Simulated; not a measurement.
# Mn2V2As2, PBE: a self-consistent calculation at fixed positions

Program: an electronic-structure code (development build), plane waves with its own PAW datasets. The cell matches entry 1008988 of the Crystallography Open Database, at 1.012 times its volume per atom.

## Input

Lengths are in Å, energies in eV and positions fractional. Keys for the starting density, mixing and convergence are left out.

```yaml
crystal:
  lattice:
    - [3.737123, 0.0, 0.0]
    - [0.0, 3.737123, 0.0]
    - [0.0, 0.0, 6.509341]
  atoms:
    - { symbol: Mn, position: [0.0, 0.5, 0.351] }
    - { symbol: Mn, position: [0.5, 0.0, 0.649] }
    - { symbol: V, position: [0.0, 0.0, 0.0] }
    - { symbol: V, position: [0.5, 0.5, 0.0] }
    - { symbol: As, position: [0.0, 0.5, 0.727] }
    - { symbol: As, position: [0.5, 0.0, 0.273] }
kpoints:
  mp_grid: { grid: [5, 5, 3], shift: [0.0, 0.0, 0.5] }
magnetization:
  spin_polarized: false
scf:
  occupations: { method: fermi_dirac }
  lower_state_search: "off"
hamiltonian:
  pseudopotentials: { kind: paw }
  xc: pbe
basis:
  ecutwfc: 420
```

## Result

- Free energy: -23334.9880 eV per cell, -3889.1647 eV per atom (its zero depends on the PAW datasets)
- Energy extrapolated to zero smearing: -23334.8571 eV per cell
- Valence electrons: 86
- k-points at the start of the run: 12
- Spin: not polarised

Electrons near each atom are the smooth valence density's integral over a sphere (radii in Å: Mn 1.40, V 1.40, As 1.40). The spheres may overlap, only waves up to 11 Å⁻¹ are summed, and the values aren't ionic charges.

| Atom | Electrons |
|---|---|
| Mn 1 | 14.37 |
| Mn 2 | 14.37 |
| V 3 | 12.38 |
| V 4 | 12.38 |
| As 5 | 14.39 |
| As 6 | 14.39 |

Long-wave Fourier components of the smooth valence density, as its integral over the cell times exp(-iG·r), in electrons:

| h k l | d, Å | Re | Im |
|---|---|---|---|
| 0 0 1 | 6.509 | 3.14 | 0.00 |
| 0 0 2 | 3.255 | -9.06 | 0.00 |
| 0 1 1 | 3.241 | 0.00 | -3.27 |
| 0 1 -1 | 3.241 | 0.00 | 3.27 |
| 1 0 1 | 3.241 | 0.00 | 3.27 |
| 1 0 -1 | 3.241 | 0.00 | -3.27 |
| 1 1 0 | 2.643 | -22.4 | 0.00 |
| 1 -1 0 | 2.643 | -22.4 | 0.00 |
| 0 1 2 | 2.454 | 0.00 | -12.2 |
| 0 1 -2 | 2.454 | 0.00 | 12.2 |
| 1 0 2 | 2.454 | 0.00 | 12.2 |
| 1 0 -2 | 2.454 | 0.00 | -12.2 |
| 1 1 1 | 2.449 | 27.2 | 0.00 |
| 1 1 -1 | 2.449 | 27.2 | 0.00 |

This state isn't known to be the ground state.
